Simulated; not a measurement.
# Ag2O2, r2SCAN: a self-consistent calculation at fixed positions

Program: an electronic-structure code (development build), plane waves with its own PAW datasets. The cell is a known structure type with other elements put in, then strained and with its atoms displaced. It was generated, and needn't be a real material.

## Input

Lengths are in Å, energies in eV and positions fractional. Keys for the starting density, mixing and convergence are left out.

```yaml
crystal:
  lattice:
    - [3.228636, -0.107414, 0.011695]
    - [-1.707341, 2.799419, 0.006331]
    - [-1.624268, 0.994262, 6.13859]
  atoms:
    - { symbol: Ag, position: [0.985785, 0.99175, 0.002649] }
    - { symbol: Ag, position: [0.546851, 0.5394, 0.506998] }
    - { symbol: O, position: [0.11221, 0.944083, 0.342437] }
    - { symbol: O, position: [0.88482, 0.088967, 0.664118] }
kpoints:
  mp_grid: { grid: [7, 7, 3], shift: [0.5, 0.0, 0.0] }
magnetization:
  spin_polarized: false
scf:
  occupations: { method: cold, width: 0.1432 }
  lower_state_search: "off"
hamiltonian:
  pseudopotentials: { kind: paw }
  xc: r2scan
basis:
  ecutwfc: 500
```

## Result

- Free energy: -16339.5854 eV per cell, -4084.8963 eV per atom (its zero depends on the PAW datasets)
- Energy extrapolated to zero smearing: -16339.5846 eV per cell
- Valence electrons: 50
- k-points at the start of the run: 74
- Spin: not polarised

Electrons near each atom are the smooth valence density's integral over a sphere (radii in Å: Ag 1.40, O 0.95). The spheres may overlap, only waves up to 11 Å⁻¹ are summed, and the values aren't ionic charges.

| Atom | Electrons |
|---|---|
| Ag 1 | 18.07 |
| Ag 2 | 18.62 |
| O 3 | 5.67 |
| O 4 | 5.68 |

Long-wave Fourier components of the smooth valence density, as its integral over the cell times exp(-iG·r), in electrons:

| h k l | d, Å | Re | Im |
|---|---|---|---|
| 0 0 1 | 6.140 | -5.89 | 0.58 |
| 0 0 2 | 3.070 | 21.6 | -1.37 |
| 1 -1 -1 | 2.829 | 4.91 | 1.32 |
| 1 -1 0 | 2.736 | 26.5 | 0.28 |
| 0 1 0 | 2.708 | 7.77 | 2.67 |
| 1 0 0 | 2.676 | 6.67 | 4.40 |
| 0 1 1 | 2.634 | 21.4 | -2.75 |
| 1 0 -1 | 2.584 | 23.1 | -1.52 |
| 1 -1 -2 | 2.430 | 13.6 | 0.02 |
| 0 1 -1 | 2.346 | 13.9 | -0.84 |
| 1 0 1 | 2.340 | 12.7 | -2.54 |
| 1 -1 1 | 2.263 | -6.58 | 0.45 |
| 0 1 2 | 2.209 | -4.80 | 4.10 |
| 1 0 -2 | 2.167 | -5.99 | 2.74 |

This state isn't known to be the ground state.
